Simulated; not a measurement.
# F2S2Er2, r2SCAN: a self-consistent calculation at fixed positions

Program: an electronic-structure code (development build), plane waves with its own PAW datasets. The cell is strained, with displaced atoms. It was generated, and needn't be a real material.

## Input

Lengths are in Å, energies in eV and positions fractional. Keys for the starting density, mixing and convergence are left out.

```yaml
crystal:
  lattice:
    - [3.648618, 0.07665, -0.03184]
    - [0.07665, 3.638058, 0.0366]
    - [-0.057911, 0.066568, 6.76615]
  atoms:
    - { symbol: F, position: [0.749842, 0.253873, 0.017749] }
    - { symbol: F, position: [0.263588, 0.740771, 0.017439] }
    - { symbol: S, position: [0.270614, 0.241953, 0.640098] }
    - { symbol: S, position: [0.768021, 0.773641, 0.349232] }
    - { symbol: Er, position: [0.225753, 0.263028, 0.225332] }
    - { symbol: Er, position: [0.752071, 0.721526, 0.768881] }
kpoints:
  mp_grid: { grid: [5, 5, 3], shift: [0.0, 0.5, 0.0] }
magnetization:
  spin_polarized: false
scf:
  occupations: { method: fermi_dirac }
  lower_state_search: standard
hamiltonian:
  pseudopotentials: { kind: paw }
  xc: r2scan
basis:
  ecutwfc: 500
```

## Result

- Free energy: -27636.3071 eV per cell, -4606.0512 eV per atom (its zero depends on the PAW datasets)
- Energy extrapolated to zero smearing: -27635.9430 eV per cell
- Valence electrons: 70
- k-points at the start of the run: 38
- Spin: not polarised

Electrons near each atom are the smooth valence density's integral over a sphere (radii in Å: F 0.96, S 1.32, Er 1.40). The spheres may overlap, only waves up to 11 Å⁻¹ are summed, and the values aren't ionic charges.

| Atom | Electrons |
|---|---|
| F 1 | 6.80 |
| F 2 | 6.79 |
| S 3 | 5.50 |
| S 4 | 5.51 |
| Er 5 | 20.07 |
| Er 6 | 19.95 |

Long-wave Fourier components of the smooth valence density, as its integral over the cell times exp(-iG·r), in electrons:

| h k l | d, Å | Re | Im |
|---|---|---|---|
| 0 0 1 | 6.764 | 12.3 | -1.61 |
| 1 0 0 | 3.646 | 2.09 | 0.22 |
| 0 1 0 | 3.635 | -3.98 | -0.24 |
| 0 0 2 | 3.382 | -20.3 | -3.75 |
| 1 0 -1 | 3.234 | 25.0 | 2.26 |
| 0 1 1 | 3.230 | -26.3 | -2.06 |
| 1 0 1 | 3.186 | -25.0 | -2.94 |
| 0 1 -1 | 3.175 | 23.4 | 1.23 |
| 1 1 0 | 2.630 | -20.1 | -2.63 |
| 1 -1 0 | 2.521 | 18.8 | 0.81 |
| 1 0 -2 | 2.502 | 7.80 | -0.60 |
| 0 1 2 | 2.502 | -7.60 | -0.27 |
| 1 0 2 | 2.458 | -12.4 | -0.61 |
| 1 1 1 | 2.453 | 9.74 | -1.97 |

This state isn't known to be the ground state.
